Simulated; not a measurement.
# Ga2CdS4, r2SCAN: a self-consistent calculation at fixed positions

Program: an electronic-structure code (development build), plane waves with its own PAW datasets. The cell is strained, with displaced atoms. It was generated, and needn't be a real material.

## Input

Lengths are in Å, energies in eV and positions fractional. Keys for the starting density, mixing and convergence are left out.

```yaml
crystal:
  lattice:
    - [0.057831, 5.491199, -0.114338]
    - [5.457867, 0.057831, -0.088386]
    - [2.837691, 2.877801, -5.086759]
  atoms:
    - { symbol: Ga, position: [0.49277, 0.50135, 0.006575] }
    - { symbol: Ga, position: [0.741236, 0.271648, 0.488721] }
    - { symbol: Cd, position: [0.007726, 0.989601, 0.009961] }
    - { symbol: S, position: [0.388019, 0.409415, 0.724682] }
    - { symbol: S, position: [0.607752, 0.116297, 0.268322] }
    - { symbol: S, position: [0.878164, 0.863468, 0.736371] }
    - { symbol: S, position: [0.1465, 0.59554, 0.277768] }
kpoints:
  mp_grid: { grid: [4, 4, 4], shift: [0.0, 0.0, 0.0] }
magnetization:
  spin_polarized: false
scf:
  occupations: { method: cold, width: 0.0703 }
  lower_state_search: "off"
hamiltonian:
  pseudopotentials: { kind: paw }
  xc: r2scan
basis:
  ecutwfc: 500
```

## Result

- Free energy: -19477.3324 eV per cell, -2782.4761 eV per atom (its zero depends on the PAW datasets)
- Energy extrapolated to zero smearing: -19477.3324 eV per cell
- Valence electrons: 70
- k-points at the start of the run: 36
- Spin: not polarised

Electrons near each atom are the smooth valence density's integral over a sphere (radii in Å: Ga 1.40, Cd 1.40, S 1.32). The spheres may overlap, only waves up to 11 Å⁻¹ are summed, and the values aren't ionic charges.

| Atom | Electrons |
|---|---|
| Ga 1 | 12.38 |
| Ga 2 | 12.30 |
| Cd 3 | 18.93 |
| S 4 | 5.45 |
| S 5 | 5.43 |
| S 6 | 5.39 |
| S 7 | 5.52 |

Long-wave Fourier components of the smooth valence density, as the integral over the cell of the density times exp(-iG·r), in electrons:

| h k l | d, Å | Re | Im |
|---|---|---|---|
| 0 0 1 | 4.980 | 14.5 | -2.22 |
| 1 0 1 | 4.891 | 6.39 | -11.6 |
| 0 1 1 | 4.849 | 5.72 | 11.0 |
| 1 0 0 | 4.725 | 4.29 | 8.97 |
| 0 1 0 | 4.722 | 3.18 | -9.01 |
| 1 1 1 | 3.908 | 15.4 | -0.96 |
| 1 -1 0 | 3.830 | 15.5 | -2.01 |
| 1 1 2 | 3.155 | 32.0 | -12.8 |
| 1 -1 1 | 3.046 | 32.0 | 10.6 |
| 1 -1 -1 | 3.027 | 31.0 | -9.43 |
| 1 1 0 | 3.000 | 31.5 | 10.3 |
| 1 0 2 | 2.894 | 2.96 | 7.15 |
| 0 1 2 | 2.877 | 4.70 | -8.81 |
| 0 1 -1 | 2.797 | 6.92 | 9.99 |

This state isn't known to be the ground state.
